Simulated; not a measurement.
# TeO2Ce2, r2SCAN +U with spin-orbit coupling: a self-consistent calculation at fixed positions

Program: an electronic-structure code (development build), plane waves with its own PAW datasets. The cell is a known structure type with other elements put in, at an estimated volume. It was generated, and needn't be a real material.

## Input

Lengths are in Å, energies in eV and positions fractional. Keys for the starting density, mixing and convergence are left out.

```yaml
crystal:
  lattice:
    - [0.0, 4.07705, 0.0]
    - [4.07705, 0.0, 0.0]
    - [2.038525, 2.038525, -6.444366]
  atoms:
    - { symbol: Te, position: [0.0, 0.0, 0.0] }
    - { symbol: O, position: [0.25, 0.75, 0.5] }
    - { symbol: O, position: [0.75, 0.25, 0.5] }
    - { symbol: Ce, position: [0.33839, 0.33839, 0.32322], spin: 1, spin_axis: [0.28875, 0.28875, -0.91282] }
    - { symbol: Ce, position: [0.66161, 0.66161, 0.67678], spin: 1, spin_axis: [0.28875, 0.28875, -0.91282] }
kpoints:
  mp_grid: { grid: [5, 5, 3], shift: [0.0, 0.0, 0.5] }
magnetization:
  noncollinear: true
  spin_orbit: true
scf:
  occupations: { method: fermi_dirac }
hamiltonian:
  pseudopotentials: { kind: paw_fr }
  xc: r2scan
  hubbard:
    projectors: all-electron-ortho-atomic
    sites: [{ species: Ce, l: f, u_eff: 6.59 }]
basis:
  ecutwfc: 500
```

## Result

- Free energy: -21280.2851 eV per cell, -4256.0570 eV per atom (its zero depends on the PAW datasets)
- Energy extrapolated to zero smearing: -21280.2851 eV per cell
- Valence electrons: 52
- k-points at the start of the run: 75 (the crystal's symmetry wasn't imposed)
- Spin: spinor wavefunctions
- Total spin moment of the cell: about (0.6, 0.6, -1.8) μB

Electrons near each atom are the smooth valence density's integral over a sphere (radii in Å: Te 1.40, O 0.95, Ce 1.40). The spheres may overlap, only waves up to 11 Å⁻¹ are summed, and the values aren't ionic charges. The spin moments are the program's own, under a smooth weight round each atom that overlaps its neighbours', so an atom can show some of a neighbour's spin and they needn't add up to the total.

| Atom | Electrons | Spin moment (x, y, z), μB |
|---|---|---|
| Te 1 | 14.24 | 0.00, 0.00, 0.01 |
| O 2 | 5.79 | 0.01, 0.01, -0.02 |
| O 3 | 5.79 | 0.01, 0.01, -0.02 |
| Ce 4 | 9.35 | 0.26, 0.26, -0.83 |
| Ce 5 | 9.35 | 0.26, 0.26, -0.83 |

Eigenvalues of the Hubbard occupation matrices (spin and orbital together):

- Ce 4 4f: 0.01 0.01 0.01 0.01 0.01 0.01 0.01 0.01 0.01 0.01 0.01 0.01 0.02 1.00
- Ce 5 4f: 0.01 0.01 0.01 0.01 0.01 0.01 0.01 0.01 0.01 0.01 0.01 0.01 0.02 1.00

Long-wave Fourier components of the smooth valence density, as its integral over the cell times exp(-iG·r), in electrons:

| h k l | d, Å | Re | Im |
|---|---|---|---|
| 0 0 1 | 6.444 | -5.69 | 0.00 |
| 0 1 0 | 3.887 | 4.70 | 0.00 |
| 0 1 1 | 3.887 | 4.70 | 0.00 |
| 1 0 0 | 3.887 | 4.70 | 0.00 |
| 1 0 1 | 3.887 | 4.70 | 0.00 |
| 0 0 2 | 3.222 | 13.4 | 0.00 |
| 0 1 2 | 2.957 | 18.3 | 0.01 |
| 0 1 -1 | 2.957 | 18.3 | -0.01 |
| 1 0 2 | 2.957 | 18.3 | -0.01 |
| 1 0 -1 | 2.957 | 18.3 | 0.01 |
| 1 1 1 | 2.883 | 8.70 | 0.00 |
| 1 -1 0 | 2.883 | 8.70 | 0.00 |
| 1 1 0 | 2.632 | 13.4 | 0.00 |
| 1 1 2 | 2.632 | 13.4 | 0.00 |

This state isn't known to be the ground state. An open f shell has many self-consistent states, and a run often ends in a higher one.
